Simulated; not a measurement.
# HfLi2F6, r2SCAN: a self-consistent calculation at fixed positions

Program: an electronic-structure code (development build), plane waves with its own PAW datasets. The cell matches entry 4331655 of the Crystallography Open Database, at 1.039 times its volume per atom.

## Input

Lengths are in Å, energies in eV and positions fractional. Keys for the starting density, mixing and convergence are left out.

```yaml
crystal:
  lattice:
    - [2.519651, 4.364161, 0.0]
    - [-2.519651, 4.364161, 0.0]
    - [0.0, 0.0, 4.705126]
  atoms:
    - { symbol: Hf, position: [0.0, 0.0, 0.0] }
    - { symbol: Li, position: [0.3333, 0.3334, 0.5] }
    - { symbol: Li, position: [0.6667, 0.6666, 0.5] }
    - { symbol: F, position: [0.0, 0.3278, 0.2554] }
    - { symbol: F, position: [0.6722, 0.0, 0.2554] }
    - { symbol: F, position: [0.3278, 0.6722, 0.2554] }
    - { symbol: F, position: [0.6722, 0.3278, 0.7446] }
    - { symbol: F, position: [0.3278, 0.0, 0.7446] }
    - { symbol: F, position: [0.0, 0.6722, 0.7446] }
kpoints:
  mp_grid: { grid: [4, 4, 4], shift: [0.0, 0.0, 0.5] }
magnetization:
  spin_polarized: false
scf:
  occupations: { method: fermi_dirac }
  lower_state_search: "off"
hamiltonian:
  pseudopotentials: { kind: paw }
  xc: r2scan
basis:
  ecutwfc: 500
```

## Result

- Free energy: -21017.7760 eV per cell, -2335.3084 eV per atom (its zero depends on the PAW datasets)
- Energy extrapolated to zero smearing: -21017.7760 eV per cell
- Valence electrons: 74
- k-points at the start of the run: 20
- Spin: not polarised

Electrons near each atom are the smooth valence density's integral over a sphere (radii in Å: Hf 1.40, Li 1.40, F 0.96). The spheres may overlap, only waves up to 11 Å⁻¹ are summed, and the values aren't ionic charges.

| Atom | Electrons |
|---|---|
| Hf 1 | 24.18 |
| Li 2 | 3.27 |
| Li 3 | 3.27 |
| F 4 | 6.77 |
| F 5 | 6.77 |
| F 6 | 6.77 |
| F 7 | 6.77 |
| F 8 | 6.77 |
| F 9 | 6.77 |

Long-wave Fourier components of the smooth valence density, as its integral over the cell times exp(-iG·r), in electrons:

| h k l | d, Å | Re | Im |
|---|---|---|---|
| 0 0 1 | 4.705 | 15.4 | 0.00 |
| 0 1 0 | 4.364 | 19.2 | 0.00 |
| 1 1 0 | 4.364 | 19.2 | 0.00 |
| 1 0 0 | 4.364 | 19.2 | 0.00 |
| 0 1 1 | 3.200 | 19.8 | 0.00 |
| 0 1 -1 | 3.200 | 19.8 | 0.00 |
| 1 1 1 | 3.200 | 19.8 | 0.00 |
| 1 1 -1 | 3.200 | 19.8 | 0.00 |
| 1 0 1 | 3.200 | 19.8 | 0.00 |
| 1 0 -1 | 3.200 | 19.8 | 0.00 |
| 1 2 0 | 2.520 | 3.86 | 0.00 |
| 1 -1 0 | 2.520 | 3.86 | 0.00 |
| 2 1 0 | 2.520 | 3.86 | 0.00 |
| 0 0 2 | 2.353 | -10.4 | 0.00 |

This state isn't known to be the ground state.
